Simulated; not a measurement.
# S8Y4K2Li2, a composed functional: a self-consistent calculation at fixed positions

Program: an electronic-structure code (development build), plane waves with its own PAW datasets. The cell is a known structure type with other elements put in, then strained and with its atoms displaced. It was generated, and needn't be a real material.

## Input

Lengths are in Å, energies in eV and positions fractional. Keys for the starting density, mixing and convergence are left out.

```yaml
crystal:
  lattice:
    - [4.007829, -0.011941, 0.007202]
    - [2.024098, -6.729023, 0.006105]
    - [-0.024937, 0.005128, -13.824485]
  atoms:
    - { symbol: S, position: [0.27939, 0.47089, 0.384733] }
    - { symbol: S, position: [0.755289, 0.539632, 0.885189] }
    - { symbol: S, position: [0.761013, 0.527196, 0.617136] }
    - { symbol: S, position: [0.266273, 0.47252, 0.108277] }
    - { symbol: "Y", position: [0.375051, 0.25956, 0.936625] }
    - { symbol: "Y", position: [0.613864, 0.74818, 0.434162] }
    - { symbol: "Y", position: [0.620369, 0.740242, 0.057249] }
    - { symbol: "Y", position: [0.360722, 0.278252, 0.561687] }
    - { symbol: S, position: [0.008202, 0.983543, 0.00104] }
    - { symbol: S, position: [0.997361, 0.994888, 0.507876] }
    - { symbol: K, position: [0.106506, 0.793451, 0.750104] }
    - { symbol: K, position: [0.907154, 0.232598, 0.254699] }
    - { symbol: S, position: [0.430934, 0.130704, 0.752698] }
    - { symbol: S, position: [0.547927, 0.856785, 0.251199] }
    - { symbol: Li, position: [0.819042, 0.335491, 0.758248] }
    - { symbol: Li, position: [0.127845, 0.693204, 0.251421] }
kpoints:
  mp_grid: { grid: [5, 3, 2], shift: [0.5, 0.5, 0.5] }
magnetization:
  spin_polarized: false
scf:
  occupations: { method: fermi_dirac, width: 0.0129 }
  lower_state_search: "off"
hamiltonian:
  pseudopotentials: { kind: paw }
  xc:
    exchange: { pbe: { weight: 1.0, kappa: 1.202, mu: 0.1941 } }
    correlation: pbesol
basis:
  ecutwfc: 420
```

## Result

- Free energy: -26102.2748 eV per cell, -1631.3922 eV per atom (its zero depends on the PAW datasets)
- Energy extrapolated to zero smearing: -26102.2748 eV per cell
- Valence electrons: 116
- k-points at the start of the run: 15
- Spin: not polarised

Electrons near each atom are the smooth valence density's integral over a sphere (radii in Å: S 1.32, Y 1.40, K 1.40, Li 1.40). The spheres may overlap, only waves up to 11 Å⁻¹ are summed, and the values aren't ionic charges.

| Atom | Electrons |
|---|---|
| S 1 | 5.40 |
| S 2 | 5.41 |
| S 3 | 5.41 |
| S 4 | 5.40 |
| Y 5 | 8.78 |
| Y 6 | 8.80 |
| Y 7 | 8.83 |
| Y 8 | 8.79 |
| S 9 | 5.40 |
| S 10 | 5.37 |
| K 11 | 7.86 |
| K 12 | 7.85 |
| S 13 | 5.41 |
| S 14 | 5.45 |
| Li 15 | 3.19 |
| Li 16 | 3.20 |

Long-wave Fourier components of the smooth valence density, as its integral over the cell times exp(-iG·r), in electrons:

| h k l | d, Å | Re | Im |
|---|---|---|---|
| 0 0 1 | 13.824 | 0.33 | 0.62 |
| 0 0 2 | 6.912 | 7.93 | 1.35 |
| 0 1 0 | 6.723 | -5.51 | 1.42 |
| 0 1 -1 | 6.048 | -7.81 | 0.14 |
| 0 1 1 | 6.044 | 8.41 | 1.39 |
| 0 1 -2 | 4.821 | -1.81 | 0.11 |
| 0 1 2 | 4.818 | -1.94 | 1.04 |
| 0 0 3 | 4.608 | 1.76 | 0.30 |
| 1 1 0 | 3.847 | -7.42 | -1.14 |
| 1 0 0 | 3.834 | -6.57 | -1.43 |
| 0 1 -3 | 3.802 | -24.2 | 2.28 |
| 0 1 3 | 3.800 | 23.6 | 0.16 |
| 1 1 -1 | 3.710 | 5.46 | 0.04 |
| 1 1 1 | 3.703 | -6.60 | -0.19 |

This state isn't known to be the ground state.
